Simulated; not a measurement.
# ScH3, PBE: a self-consistent calculation at fixed positions

Program: an electronic-structure code (development build), plane waves with its own PAW datasets. The cell is a known structure type with other elements put in, at an estimated volume. It was generated, and needn't be a real material.

## Input

Lengths are in Å, energies in eV and positions fractional. Keys for the starting density, mixing and convergence are left out.

```yaml
crystal:
  lattice:
    - [3.282483, 0.0, 0.0]
    - [0.0, 3.282483, 0.0]
    - [0.0, 0.0, 3.282483]
  atoms:
    - { symbol: Sc, position: [0.0, 0.0, 0.0] }
    - { symbol: H, position: [0.0, 0.5, 0.5] }
    - { symbol: H, position: [0.5, 0.0, 0.5] }
    - { symbol: H, position: [0.5, 0.5, 0.0] }
kpoints:
  mp_grid: { grid: [6, 6, 6], shift: [0.0, 0.0, 0.0] }
magnetization:
  spin_polarized: false
scf:
  occupations: { method: fermi_dirac }
  lower_state_search: "off"
hamiltonian:
  pseudopotentials: { kind: paw }
  xc: pbe
basis:
  ecutwfc: 420
```

## Result

- Free energy: -2184.4121 eV per cell, -546.1030 eV per atom (its zero depends on the PAW datasets)
- Energy extrapolated to zero smearing: -2184.4091 eV per cell
- Valence electrons: 14
- k-points at the start of the run: 20
- Spin: not polarised

Electrons near each atom are the smooth valence density's integral over a sphere (radii in Å: Sc 1.40, H 0.66). The spheres may overlap, only waves up to 11 Å⁻¹ are summed, and the values aren't ionic charges.

| Atom | Electrons |
|---|---|
| Sc 1 | 9.38 |
| H 2 | 0.61 |
| H 3 | 0.61 |
| H 4 | 0.61 |

Long-wave Fourier components of the smooth valence density, as its integral over the cell times exp(-iG·r), in electrons:

| h k l | d, Å | Re | Im |
|---|---|---|---|
| 0 0 1 | 3.283 | 5.91 | 0.00 |
| 0 1 0 | 3.283 | 5.91 | 0.00 |
| 1 0 0 | 3.283 | 5.91 | 0.00 |
| 0 1 1 | 2.321 | 4.36 | 0.00 |
| 0 1 -1 | 2.321 | 4.36 | 0.00 |
| 1 0 1 | 2.321 | 4.36 | 0.00 |
| 1 0 -1 | 2.321 | 4.36 | 0.00 |
| 1 1 0 | 2.321 | 4.36 | 0.00 |
| 1 -1 0 | 2.321 | 4.36 | 0.00 |
| 1 1 1 | 1.895 | 4.98 | 0.00 |
| 1 1 -1 | 1.895 | 4.98 | 0.00 |
| 1 -1 1 | 1.895 | 4.98 | 0.00 |
| 1 -1 -1 | 1.895 | 4.98 | 0.00 |
| 0 0 2 | 1.641 | 3.82 | 0.00 |

This state isn't known to be the ground state.
